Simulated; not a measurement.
# Cl2B2N2H10Bi, PBE: a self-consistent calculation at fixed positions

Program: an electronic-structure code (development build), plane waves with its own PAW datasets. The cell is a crystal's, with a point defect. It was generated, and needn't be a real material.

## Input

Lengths are in Å, energies in eV and positions fractional. Keys for the starting density, mixing and convergence are left out.

```yaml
crystal:
  lattice:
    - [3.615865, 3.20433, -0.004027]
    - [3.6139, -3.202106, -0.000215]
    - [0.005247, 0.005335, -8.912386]
  atoms:
    - { symbol: Cl, position: [0.667702, 0.349612, 0.143206] }
    - { symbol: Cl, position: [0.360141, 0.649776, 0.651423] }
    - { symbol: B, position: [0.865745, 0.141795, 0.970477] }
    - { symbol: B, position: [0.156634, 0.842242, 0.478771] }
    - { symbol: "N", position: [0.078321, 0.89481, 0.050299] }
    - { symbol: "N", position: [0.898832, 0.087886, 0.530962] }
    - { symbol: H, position: [0.984218, 0.326525, 0.907658] }
    - { symbol: H, position: [0.03633, 0.704671, 0.402114] }
    - { symbol: H, position: [0.662059, 0.049202, 0.900519] }
    - { symbol: H, position: [0.337433, 0.983036, 0.420551] }
    - { symbol: H, position: [0.202896, 0.781965, 0.950337] }
    - { symbol: H, position: [0.755511, 0.224548, 0.449091] }
    - { symbol: H, position: [0.028461, 0.750612, 0.129976] }
    - { symbol: H, position: [0.007102, 0.278119, 0.624241] }
    - { symbol: H, position: [0.256021, 0.010329, 0.112942] }
    - { symbol: H, position: [0.743902, 0.99196, 0.598104] }
    - { symbol: Bi, position: [0.181433, 0.372913, 0.301129] }
kpoints:
  mp_grid: { grid: [4, 4, 2], shift: [0.0, 0.0, 0.0] }
magnetization:
  spin_polarized: false
scf:
  occupations: { method: fermi_dirac }
  lower_state_search: "off"
hamiltonian:
  pseudopotentials: { kind: paw }
  xc: pbe
basis:
  ecutwfc: 420
```

## Result

- Free energy: -15793.1572 eV per cell, -929.0092 eV per atom (its zero depends on the PAW datasets)
- Energy extrapolated to zero smearing: -15793.0950 eV per cell
- Valence electrons: 55
- k-points at the start of the run: 20
- Spin: not polarised

Electrons near each atom are the smooth valence density's integral over a sphere (radii in Å: Cl 1.28, B 1.15, N 1.02, H 0.66, Bi 1.40). The spheres may overlap, only waves up to 11 Å⁻¹ are summed, and the values aren't ionic charges.

| Atom | Electrons |
|---|---|
| Cl 1 | 6.28 |
| Cl 2 | 6.21 |
| B 3 | 3.25 |
| B 4 | 3.32 |
| N 5 | 5.25 |
| N 6 | 5.10 |
| H 7 | 0.75 |
| H 8 | 0.87 |
| H 9 | 0.73 |
| H 10 | 0.75 |
| H 11 | 0.71 |
| H 12 | 0.73 |
| H 13 | 0.91 |
| H 14 | 0.52 |
| H 15 | 0.69 |
| H 16 | 0.81 |
| Bi 17 | 12.91 |

Long-wave Fourier components of the smooth valence density, as its integral over the cell times exp(-iG·r), in electrons:

| h k l | d, Å | Re | Im |
|---|---|---|---|
| 0 0 1 | 8.912 | -4.34 | -13.3 |
| 1 0 0 | 4.796 | 10.9 | -9.70 |
| 0 1 0 | 4.793 | -2.04 | -7.77 |
| 0 0 2 | 4.456 | 2.39 | -4.91 |
| 1 0 1 | 4.226 | -6.04 | 0.50 |
| 0 1 -1 | 4.222 | 12.1 | -6.92 |
| 0 1 1 | 4.221 | -8.30 | 6.14 |
| 1 0 -1 | 4.221 | 5.33 | 11.0 |
| 1 1 0 | 3.615 | 11.0 | 3.55 |
| 1 1 1 | 3.351 | 5.60 | 6.41 |
| 1 1 -1 | 3.349 | -0.32 | -8.34 |
| 1 0 2 | 3.267 | 10.2 | 10.5 |
| 0 1 -2 | 3.264 | 9.18 | 6.12 |
| 0 1 2 | 3.264 | 18.1 | 3.12 |

This state isn't known to be the ground state.
